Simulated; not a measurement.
# C2H6, r2SCAN: a self-consistent calculation at fixed positions

Program: an electronic-structure code (development build), plane waves with its own PAW datasets. The system is an isolated atom, molecule or cluster in a periodic box.

## Input

Lengths are in Å, energies in eV and positions fractional. Keys for the starting density, mixing and convergence are left out.

```yaml
crystal:
  lattice:
    - [13.897611, 0.0, 0.0]
    - [0.0, 13.56704, 0.0]
    - [0.0, 0.0, 13.094986]
  atoms:
    - { symbol: C, position: [0.451346583, 0.521118042, 0.501384939] }
    - { symbol: C, position: [0.538552781, 0.454201287, 0.486759875] }
    - { symbol: H, position: [0.474819178, 0.593881859, 0.493035781] }
    - { symbol: H, position: [0.396458146, 0.500891833, 0.450193098] }
    - { symbol: H, position: [0.42955583, 0.512856039, 0.579241927] }
    - { symbol: H, position: [0.528862724, 0.406118141, 0.420758073] }
    - { symbol: H, position: [0.603541854, 0.49742459, 0.468012698] }
    - { symbol: H, position: [0.553105009, 0.412931554, 0.556780445] }
kpoints:
  mp_grid: { grid: [1, 1, 1], shift: [0.0, 0.0, 0.0] }
magnetization:
  spin_polarized: false
scf:
  occupations: { method: fermi_dirac }
  lower_state_search: "off"
hamiltonian:
  pseudopotentials: { kind: paw }
  xc: r2scan
basis:
  ecutwfc: 500
```

## Result

- Free energy: -600.3955 eV per cell, -75.0494 eV per atom (its zero depends on the PAW datasets)
- Energy extrapolated to zero smearing: -600.3955 eV per cell
- Valence electrons: 14
- k-points at the start of the run: 1
- Spin: not polarised

Electrons near each atom are the smooth valence density's integral over a sphere (radii in Å: C 1.06, H 0.66). The spheres may overlap, only waves up to 11 Å⁻¹ are summed, and the values aren't ionic charges.

| Atom | Electrons |
|---|---|
| C 1 | 4.76 |
| C 2 | 4.62 |
| H 3 | 0.94 |
| H 4 | 0.93 |
| H 5 | 0.91 |
| H 6 | 0.88 |
| H 7 | 0.87 |
| H 8 | 0.88 |

Long-wave Fourier components of the smooth valence density, as its integral over the cell times exp(-iG·r), in electrons:

| h k l | d, Å | Re | Im |
|---|---|---|---|
| 1 0 0 | 13.898 | -12.8 | -0.31 |
| 0 1 0 | 13.567 | -13.0 | -1.03 |
| 0 0 1 | 13.095 | -13.3 | -0.49 |
| 1 1 0 | 9.708 | 12.7 | 1.36 |
| 1 -1 0 | 9.708 | 11.0 | -0.60 |
| 1 0 1 | 9.531 | 12.3 | 0.71 |
| 1 0 -1 | 9.531 | 12.0 | -0.14 |
| 0 1 1 | 9.422 | 12.2 | 1.35 |
| 0 1 -1 | 9.422 | 12.5 | 0.50 |
| 1 1 1 | 7.799 | -12.0 | -1.60 |
| 1 1 -1 | 7.799 | -12.0 | -0.84 |
| 1 -1 1 | 7.799 | -10.9 | 0.16 |
| 1 -1 -1 | 7.799 | -10.1 | 0.89 |
| 2 0 0 | 6.949 | 9.71 | 0.50 |

This state isn't known to be the ground state.
